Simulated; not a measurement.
# B3LiCa4N6, PBE: a self-consistent calculation at fixed positions

Program: an electronic-structure code (development build), plane waves with its own PAW datasets. The cell matches entry 8103446 of the Crystallography Open Database, at 0.989 times its volume per atom.

## Input

Lengths are in Å, energies in eV and positions fractional. Keys for the starting density, mixing and convergence are left out.

```yaml
crystal:
  lattice:
    - [-3.544224, 3.544224, 3.544224]
    - [3.544224, -3.544224, 3.544224]
    - [3.544224, 3.544224, -3.544224]
  atoms:
    - { symbol: B, position: [0.0, 0.5, 0.5] }
    - { symbol: B, position: [0.5, 0.0, 0.5] }
    - { symbol: B, position: [0.5, 0.5, 0.0] }
    - { symbol: Li, position: [0.0, 0.0, 0.0] }
    - { symbol: Ca, position: [0.5, 0.5, 0.5] }
    - { symbol: Ca, position: [0.5, 0.0, 0.0] }
    - { symbol: Ca, position: [0.0, 0.0, 0.5] }
    - { symbol: Ca, position: [0.0, 0.5, 0.0] }
    - { symbol: "N", position: [0.0, 0.313, 0.313] }
    - { symbol: "N", position: [0.313, 0.0, 0.313] }
    - { symbol: "N", position: [0.0, 0.687, 0.687] }
    - { symbol: "N", position: [0.687, 0.0, 0.687] }
    - { symbol: "N", position: [0.313, 0.313, 0.0] }
    - { symbol: "N", position: [0.687, 0.687, 0.0] }
kpoints:
  mp_grid: { grid: [4, 4, 4], shift: [0.5, 0.5, 0.5] }
magnetization:
  spin_polarized: false
scf:
  occupations: { method: fermi_dirac }
  lower_state_search: "off"
hamiltonian:
  pseudopotentials: { kind: paw }
  xc: pbe
basis:
  ecutwfc: 420
```

## Result

- Free energy: -10259.9326 eV per cell, -732.8523 eV per atom (its zero depends on the PAW datasets)
- Energy extrapolated to zero smearing: -10259.9326 eV per cell
- Valence electrons: 82
- k-points at the start of the run: 6
- Spin: not polarised

Electrons near each atom are the smooth valence density's integral over a sphere (radii in Å: B 1.15, Li 1.40, Ca 1.40, N 1.02). The spheres may overlap, only waves up to 11 Å⁻¹ are summed, and the values aren't ionic charges.

| Atom | Electrons |
|---|---|
| B 1 | 4.58 |
| B 2 | 4.58 |
| B 3 | 4.58 |
| Li 4 | 3.17 |
| Ca 5 | 8.52 |
| Ca 6 | 8.52 |
| Ca 7 | 8.52 |
| Ca 8 | 8.52 |
| N 9 | 5.13 |
| N 10 | 5.13 |
| N 11 | 5.13 |
| N 12 | 5.13 |
| N 13 | 5.13 |
| N 14 | 5.13 |

Long-wave Fourier components of the smooth valence density, as its integral over the cell times exp(-iG·r), in electrons:

| h k l | d, Å | Re | Im |
|---|---|---|---|
| 0 0 1 | 5.012 | 2.41 | 0.00 |
| 0 1 0 | 5.012 | 2.41 | 0.00 |
| 0 1 -1 | 5.012 | 2.41 | 0.00 |
| 1 0 0 | 5.012 | 2.41 | 0.00 |
| 1 0 -1 | 5.012 | 2.41 | 0.00 |
| 1 -1 0 | 5.012 | 2.41 | 0.00 |
| 1 1 -1 | 3.544 | -8.40 | 0.00 |
| 1 -1 1 | 3.544 | -8.40 | 0.00 |
| 1 -1 -1 | 3.544 | -8.40 | 0.00 |
| 2 -1 -1 | 2.894 | -9.59 | 0.00 |
| 0 1 1 | 2.894 | -9.59 | 0.00 |
| 0 1 -2 | 2.894 | -9.59 | 0.00 |
| 0 2 -1 | 2.894 | -9.59 | 0.00 |
| 1 0 1 | 2.894 | -9.59 | 0.00 |

This state isn't known to be the ground state.
